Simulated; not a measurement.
# Pb2Pd4Gd4, PBE: a self-consistent calculation at fixed positions

Program: an electronic-structure code (development build), plane waves with its own PAW datasets. The cell is strained, with displaced atoms. It was generated, and needn't be a real material.

## Input

Lengths are in Å, energies in eV and positions fractional. Keys for the starting density, mixing and convergence are left out.

```yaml
crystal:
  lattice:
    - [7.859681, 0.013596, -0.011345]
    - [0.013596, 7.865722, 0.010538]
    - [-0.005423, 0.005038, 3.749255]
  atoms:
    - { symbol: Pb, position: [0.997806, 0.992666, 0.029788] }
    - { symbol: Pb, position: [0.497874, 0.492358, 0.978069] }
    - { symbol: Pd, position: [0.371464, 0.891947, 0.998471] }
    - { symbol: Pd, position: [0.126411, 0.388187, 0.994399] }
    - { symbol: Pd, position: [0.61851, 0.117834, 0.998522] }
    - { symbol: Pd, position: [0.876084, 0.612709, 0.017719] }
    - { symbol: Gd, position: [0.17939, 0.671993, 0.487117] }
    - { symbol: Gd, position: [0.320379, 0.195327, 0.51212] }
    - { symbol: Gd, position: [0.829115, 0.331556, 0.487743] }
    - { symbol: Gd, position: [0.688052, 0.83878, 0.516712] }
kpoints:
  mp_grid: { grid: [3, 3, 5], shift: [0.0, 0.5, 0.5] }
magnetization:
  spin_polarized: false
scf:
  occupations: { method: fermi_dirac }
  lower_state_search: "off"
hamiltonian:
  pseudopotentials: { kind: paw }
  xc: pbe
basis:
  ecutwfc: 420
```

## Result

- Free energy: -89012.7401 eV per cell, -8901.2740 eV per atom (its zero depends on the PAW datasets)
- Energy extrapolated to zero smearing: -89011.0253 eV per cell
- Valence electrons: 172
- k-points at the start of the run: 23
- Spin: not polarised

Electrons near each atom are the smooth valence density's integral over a sphere (radii in Å: Pb 1.40, Pd 1.40, Gd 1.40). The spheres may overlap, only waves up to 11 Å⁻¹ are summed, and the values aren't ionic charges.

| Atom | Electrons |
|---|---|
| Pb 1 | 12.08 |
| Pb 2 | 12.08 |
| Pd 3 | 17.31 |
| Pd 4 | 17.41 |
| Pd 5 | 17.35 |
| Pd 6 | 17.36 |
| Gd 7 | 15.88 |
| Gd 8 | 15.89 |
| Gd 9 | 15.87 |
| Gd 10 | 15.86 |

Long-wave Fourier components of the smooth valence density, as its integral over the cell times exp(-iG·r), in electrons:

| h k l | d, Å | Re | Im |
|---|---|---|---|
| 0 1 0 | 7.866 | -1.65 | -2.08 |
| 1 0 0 | 7.860 | 1.38 | -0.99 |
| 1 1 0 | 5.569 | -24.1 | 5.07 |
| 1 -1 0 | 5.550 | -21.7 | -0.69 |
| 0 2 0 | 3.933 | -1.67 | 5.18 |
| 2 0 0 | 3.930 | -12.8 | 2.29 |
| 0 0 1 | 3.749 | 22.8 | -0.94 |
| 1 2 0 | 3.522 | 2.03 | 3.05 |
| 2 1 0 | 3.520 | -1.25 | -3.17 |
| 1 -2 0 | 3.512 | -1.42 | 2.40 |
| 2 -1 0 | 3.511 | 1.39 | 0.63 |
| 0 1 1 | 3.388 | 2.24 | 0.40 |
| 1 0 -1 | 3.388 | -2.44 | 4.57 |
| 0 1 -1 | 3.381 | -0.16 | 0.38 |

This state isn't known to be the ground state.
